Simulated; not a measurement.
# CW, r2SCAN: a self-consistent calculation at fixed positions

Program: an electronic-structure code (development build), plane waves with its own PAW datasets. The cell matches entry 2300252 of the Crystallography Open Database, at 0.980 times its volume per atom.

## Input

Lengths are in Å, energies in eV and positions fractional. Keys for the starting density, mixing and convergence are left out.

```yaml
crystal:
  lattice:
    - [2.88235897, 0.0, 0.0]
    - [-1.44115962, 2.49615704, 0.0]
    - [0.0, 0.0, 2.81984627]
  atoms:
    - { symbol: C, position: [0.66667, 0.33333, 0.5] }
    - { symbol: W, position: [0.0, 0.0, 0.0] }
kpoints:
  mp_grid: { grid: [7, 7, 6], shift: [0.0, 0.0, 0.5] }
magnetization:
  spin_polarized: false
scf:
  occupations: { method: fermi_dirac }
  lower_state_search: "off"
hamiltonian:
  pseudopotentials: { kind: paw }
  xc: r2scan
basis:
  ecutwfc: 500
```

## Result

- Free energy: -10649.3121 eV per cell, -5324.6560 eV per atom (its zero depends on the PAW datasets)
- Energy extrapolated to zero smearing: -10649.3076 eV per cell
- Valence electrons: 18
- k-points at the start of the run: 75
- Spin: not polarised

Electrons near each atom are the smooth valence density's integral over a sphere (radii in Å: C 1.06, W 1.40). The spheres may overlap, only waves up to 11 Å⁻¹ are summed, and the values aren't ionic charges.

| Atom | Electrons |
|---|---|
| C 1 | 4.17 |
| W 2 | 13.08 |

Long-wave Fourier components of the smooth valence density, as its integral over the cell times exp(-iG·r), in electrons:

| h k l | d, Å | Re | Im |
|---|---|---|---|
| 0 0 1 | 2.820 | 4.58 | 0.00 |
| 1 0 0 | 2.496 | 4.80 | 1.61 |
| 1 -1 0 | 2.496 | 4.80 | -1.61 |
| 0 1 0 | 2.496 | 4.80 | -1.61 |
| 1 0 1 | 1.869 | 3.86 | -0.92 |
| 1 0 -1 | 1.869 | 3.86 | -0.92 |
| 1 -1 1 | 1.869 | 3.86 | 0.92 |
| 1 -1 -1 | 1.869 | 3.86 | 0.92 |
| 0 1 1 | 1.869 | 3.86 | 0.92 |
| 0 1 -1 | 1.869 | 3.86 | 0.92 |
| 2 -1 0 | 1.441 | 1.99 | 0.00 |
| 1 1 0 | 1.441 | 1.99 | 0.00 |
| 1 -2 0 | 1.441 | 1.99 | 0.00 |
| 0 0 2 | 1.410 | 1.81 | 0.00 |

This state isn't known to be the ground state.
